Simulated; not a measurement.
# Ga6Hf4, a composed functional: a self-consistent calculation at fixed positions

Program: an electronic-structure code (development build), plane waves with its own PAW datasets. The cell is strained, with displaced atoms. It was generated, and needn't be a real material.

## Input

Lengths are in Å, energies in eV and positions fractional. Keys for the starting density, mixing and convergence are left out.

```yaml
crystal:
  lattice:
    - [-4.641854, 0.031674, 2.783828]
    - [4.705273, -0.086416, 2.892796]
    - [-0.053887, 6.820624, 2.770135]
  atoms:
    - { symbol: Ga, position: [0.623258, 0.599779, 0.996939] }
    - { symbol: Ga, position: [0.344028, 0.858195, 0.499885] }
    - { symbol: Hf, position: [0.766779, 0.120516, 0.109729] }
    - { symbol: Hf, position: [0.213845, 0.869653, 0.878592] }
    - { symbol: Hf, position: [0.883686, 0.01778, 0.590801] }
    - { symbol: Hf, position: [0.630534, 0.476192, 0.390368] }
    - { symbol: Ga, position: [0.1849, 0.539051, 0.250791] }
    - { symbol: Ga, position: [0.824063, 0.426128, 0.766264] }
    - { symbol: Ga, position: [0.315374, 0.452104, 0.742333] }
    - { symbol: Ga, position: [0.22003, 0.063888, 0.24137] }
kpoints:
  mp_grid: { grid: [3, 2, 2], shift: [0, 0, 0] }
magnetization:
  spin_polarized: false
scf:
  occupations: { method: fermi_dirac }
hamiltonian:
  pseudopotentials: { kind: paw }
  xc:
    exchange: pbe
    correlation: pbe
    exx: { coeff: 0.44, omega: 0.172 }
basis:
  ecutwfc: 420
```

## Result

The hybrid ran on the mesh above. Its free energy and density were then corrected to a 4×4×3 mesh, by adding the change that a PBE run showed between the two meshes.

- Free energy: -85595.9948 eV per cell, -8559.5995 eV per atom (its zero depends on the PAW datasets)
- Valence electrons: 182
- k-points at the start of the run: 8
- Spin: not polarised

Electrons near each atom are the smooth valence density's integral over a sphere (radii in Å: Ga 1.40, Hf 1.40). The spheres may overlap, only waves up to 11 Å⁻¹ are summed, and the values aren't ionic charges.

| Atom | Electrons |
|---|---|
| Ga 1 | 12.33 |
| Ga 2 | 12.34 |
| Hf 3 | 23.82 |
| Hf 4 | 23.84 |
| Hf 5 | 23.80 |
| Hf 6 | 23.80 |
| Ga 7 | 12.25 |
| Ga 8 | 12.37 |
| Ga 9 | 12.30 |
| Ga 10 | 12.37 |

Long-wave Fourier components of the smooth valence density, as its integral over the cell times exp(-iG·r), in electrons:

| h k l | d, Å | Re | Im |
|---|---|---|---|
| 0 0 1 | 6.845 | -1.60 | -0.80 |
| 1 -1 0 | 4.672 | -0.85 | -3.73 |
| 0 1 0 | 4.657 | 7.70 | 0.49 |
| 0 1 1 | 4.570 | -9.14 | 7.19 |
| 1 0 0 | 4.537 | 1.47 | 7.94 |
| 1 0 1 | 4.527 | 11.8 | 8.65 |
| 1 -1 1 | 3.904 | -16.9 | -2.43 |
| 1 -1 -1 | 3.815 | -18.7 | -0.96 |
| 0 0 2 | 3.423 | -3.40 | 2.15 |
| 0 1 -1 | 3.390 | 17.0 | -2.81 |
| 1 0 -1 | 3.314 | -5.99 | -15.8 |
| 1 0 2 | 3.303 | 15.7 | 6.03 |
| 0 1 2 | 3.291 | -1.44 | -18.9 |
| 1 1 1 | 2.837 | -1.48 | 5.36 |

This state isn't known to be the ground state.
